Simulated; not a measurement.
# Eu2O2Cl2, r2SCAN0: a self-consistent calculation at fixed positions

Program: an electronic-structure code (development build), plane waves with its own PAW datasets. The cell is a known structure type with other elements put in, at an estimated volume. It was generated, and needn't be a real material.

## Input

Lengths are in Å, energies in eV and positions fractional. Keys for the starting density, mixing and convergence are left out.

```yaml
crystal:
  lattice:
    - [4.012208, 0.0, 0.0]
    - [0.0, 4.012208, 0.0]
    - [0.0, 0.0, 6.80416]
  atoms:
    - { symbol: Eu, position: [0.0, 0.5, 0.17], spin: 7.0 }
    - { symbol: Eu, position: [0.5, 0.0, 0.83], spin: -7.0 }
    - { symbol: O, position: [0.0, 0.0, 0.0], spin: 0.0 }
    - { symbol: O, position: [0.5, 0.5, 0.0], spin: 0.0 }
    - { symbol: Cl, position: [0.0, 0.5, 0.63], spin: 0.0 }
    - { symbol: Cl, position: [0.5, 0.0, 0.37], spin: 0.0 }
kpoints:
  mp_grid: { grid: [5, 5, 3], shift: [0, 0, 0] }
magnetization:
  spin_polarized: true
scf:
  occupations: { method: fermi_dirac }
hamiltonian:
  pseudopotentials: { kind: paw }
  xc: r2scan0
basis:
  ecutwfc: 500
```

## Result

- Free energy: -20871.5771 eV per cell, -3478.5962 eV per atom (its zero depends on the PAW datasets)
- Energy extrapolated to zero smearing: -20871.5771 eV per cell
- Valence electrons: 60
- k-points at the start of the run: 12
- Spin: collinear
- Total spin moment of the cell: about 0.0 μB

Electrons near each atom are the smooth valence density's integral over a sphere (radii in Å: Eu 1.40, O 0.95, Cl 1.28). The spheres may overlap, only waves up to 11 Å⁻¹ are summed, and the values aren't ionic charges. The spin moments are the program's own, from other spheres that don't overlap.

| Atom | Electrons | Spin moment, μB |
|---|---|---|
| Eu 1 | 14.57 | 5.92 |
| Eu 2 | 14.57 | -5.92 |
| O 3 | 5.79 | 0.00 |
| O 4 | 5.79 | 0.00 |
| Cl 5 | 6.28 | 0.01 |
| Cl 6 | 6.28 | -0.01 |

Long-wave Fourier components of the smooth valence density, as its integral over the cell times exp(-iG·r), in electrons:

| h k l | d, Å | Re | Im |
|---|---|---|---|
| 0 0 1 | 6.804 | 17.3 | 0.00 |
| 0 1 1 | 3.456 | 0.00 | 12.4 |
| 0 1 -1 | 3.456 | 0.00 | -12.4 |
| 1 0 1 | 3.456 | 0.00 | -12.4 |
| 1 0 -1 | 3.456 | 0.00 | 12.4 |
| 0 0 2 | 3.402 | -1.78 | 0.00 |
| 1 1 0 | 2.837 | -15.7 | 0.00 |
| 1 -1 0 | 2.837 | -15.7 | 0.00 |
| 1 1 1 | 2.619 | 4.21 | 0.00 |
| 1 1 -1 | 2.619 | 4.21 | 0.00 |
| 1 -1 1 | 2.619 | 4.21 | 0.00 |
| 1 -1 -1 | 2.619 | 4.21 | 0.00 |
| 0 1 2 | 2.595 | 0.00 | 19.5 |
| 0 1 -2 | 2.595 | 0.00 | -19.5 |

This state isn't known to be the ground state.
